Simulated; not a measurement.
# InKRb2F6, r2SCAN: a self-consistent calculation at fixed positions

Program: an electronic-structure code (development build), plane waves with its own PAW datasets. The cell is strained, with displaced atoms. It was generated, and needn't be a real material.

## Input

Lengths are in Å, energies in eV and positions fractional. Keys for the starting density, mixing and convergence are left out.

```yaml
crystal:
  lattice:
    - [-0.000487, 6.297714, -0.00185]
    - [6.291633, -0.000487, 0.000917]
    - [3.144923, 3.149924, -4.461395]
  atoms:
    - { symbol: In, position: [0.991398, 0.000303, 0.011117] }
    - { symbol: K, position: [0.50752, 0.507533, 0.987037] }
    - { symbol: Rb, position: [0.752079, 0.271345, 0.495115] }
    - { symbol: Rb, position: [0.217221, 0.739381, 0.528951] }
    - { symbol: F, position: [0.270888, 0.812829, 0.991682] }
    - { symbol: F, position: [0.758191, 0.752241, 0.013165] }
    - { symbol: F, position: [0.727098, 0.184098, 0.012676] }
    - { symbol: F, position: [0.189081, 0.276428, 0.982053] }
    - { symbol: F, position: [0.248684, 0.211493, 0.54818] }
    - { symbol: F, position: [0.812665, 0.787143, 0.419321] }
kpoints:
  mp_grid: { grid: [4, 4, 4], shift: [0.0, 0.0, 0.0] }
magnetization:
  spin_polarized: false
scf:
  occupations: { method: fermi_dirac }
  lower_state_search: "off"
hamiltonian:
  pseudopotentials: { kind: paw }
  xc: r2scan
basis:
  ecutwfc: 500
```

## Result

- Free energy: -18580.4927 eV per cell, -1858.0493 eV per atom (its zero depends on the PAW datasets)
- Energy extrapolated to zero smearing: -18580.4927 eV per cell
- Valence electrons: 82
- k-points at the start of the run: 36
- Spin: not polarised

Electrons near each atom are the smooth valence density's integral over a sphere (radii in Å: In 1.40, K 1.40, Rb 1.40, F 0.96). The spheres may overlap, only waves up to 11 Å⁻¹ are summed, and the values aren't ionic charges.

| Atom | Electrons |
|---|---|
| In 1 | 12.12 |
| K 2 | 7.98 |
| Rb 3 | 7.45 |
| Rb 4 | 7.45 |
| F 5 | 6.74 |
| F 6 | 6.74 |
| F 7 | 6.76 |
| F 8 | 6.77 |
| F 9 | 6.74 |
| F 10 | 6.84 |

Long-wave Fourier components of the smooth valence density, as the integral over the cell of the density times exp(-iG·r), in electrons:

| h k l | d, Å | Re | Im |
|---|---|---|---|
| 1 0 1 | 5.146 | 8.80 | 0.14 |
| 1 0 0 | 5.144 | 8.09 | 0.92 |
| 0 1 0 | 5.142 | 9.12 | 0.50 |
| 0 1 1 | 5.141 | 9.87 | -0.70 |
| 0 0 1 | 4.461 | 18.2 | -0.39 |
| 1 -1 0 | 4.451 | 16.3 | -0.40 |
| 1 1 1 | 4.451 | 16.0 | -2.32 |
| 1 -1 1 | 3.152 | 11.0 | 4.82 |
| 1 1 2 | 3.151 | 11.0 | -2.51 |
| 1 1 0 | 3.150 | 10.1 | 1.68 |
| 1 -1 -1 | 3.150 | 11.2 | 8.04 |
| 2 0 1 | 3.149 | 12.4 | -5.26 |
| 0 2 1 | 3.146 | 13.5 | 1.21 |
| 1 0 2 | 2.690 | -0.38 | -0.33 |

This state isn't known to be the ground state.
